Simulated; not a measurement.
# Mg2H4, Hartree-Fock: a self-consistent calculation at fixed positions

Program: an electronic-structure code (development build), plane waves with its own PAW datasets. The cell is strained, with displaced atoms. It was generated, and needn't be a real material.

## Input

Lengths are in Å, energies in eV and positions fractional. Keys for the starting density, mixing and convergence are left out.

```yaml
crystal:
  lattice:
    - [4.595375, -0.002177, 0.003064]
    - [-0.002177, 4.599225, 0.00336]
    - [0.002029, 0.002225, 3.044001]
  atoms:
    - { symbol: Mg, position: [0.009211, 0.000847, 0.000896] }
    - { symbol: Mg, position: [0.506686, 0.512301, 0.506026] }
    - { symbol: H, position: [0.302159, 0.302175, 0.013202] }
    - { symbol: H, position: [0.202073, 0.800493, 0.50252] }
    - { symbol: H, position: [0.70081, 0.694913, 0.001479] }
    - { symbol: H, position: [0.808534, 0.193171, 0.51742] }
kpoints:
  mp_grid: { grid: [3, 3, 4], shift: [0, 0, 0] }
magnetization:
  spin_polarized: false
scf:
  occupations: { method: gaussian, width: 0.0436 }
hamiltonian:
  pseudopotentials: { kind: paw }
  xc: hf
basis:
  ecutwfc: 420
```

## Result

The hybrid ran on the mesh above. Its free energy and density were then corrected to a 4×4×6 mesh, by adding the change that a PBE run showed between the two meshes.

- Free energy: -3890.8904 eV per cell, -648.4817 eV per atom (its zero depends on the PAW datasets)
- Valence electrons: 24
- k-points at the start of the run: 19
- Spin: not polarised

Electrons near each atom are the smooth valence density's integral over a sphere (radii in Å: Mg 1.40, H 0.66). The spheres may overlap, only waves up to 11 Å⁻¹ are summed, and the values aren't ionic charges.

| Atom | Electrons |
|---|---|
| Mg 1 | 8.93 |
| Mg 2 | 8.92 |
| H 3 | 0.72 |
| H 4 | 0.73 |
| H 5 | 0.73 |
| H 6 | 0.72 |

Long-wave Fourier components of the smooth valence density, as its integral over the cell times exp(-iG·r), in electrons:

| h k l | d, Å | Re | Im |
|---|---|---|---|
| 0 1 0 | 4.599 | 0.03 | 0.58 |
| 1 0 0 | 4.595 | 0.02 | -0.15 |
| 1 -1 0 | 3.252 | 14.9 | -0.07 |
| 1 1 0 | 3.249 | 14.8 | -1.36 |
| 0 0 1 | 3.044 | 0.01 | 0.26 |
| 0 1 1 | 2.540 | 12.1 | -0.79 |
| 1 0 1 | 2.539 | 12.0 | -0.84 |
| 0 1 -1 | 2.537 | 12.1 | -0.34 |
| 1 0 -1 | 2.536 | 12.2 | -0.39 |
| 0 2 0 | 2.300 | 10.5 | -1.11 |
| 2 0 0 | 2.298 | 10.4 | -1.17 |
| 1 1 1 | 2.224 | -2.19 | 0.68 |
| 1 -1 -1 | 2.223 | 2.32 | -0.70 |
| 1 -1 1 | 2.222 | 2.21 | -0.54 |

This state isn't known to be the ground state.
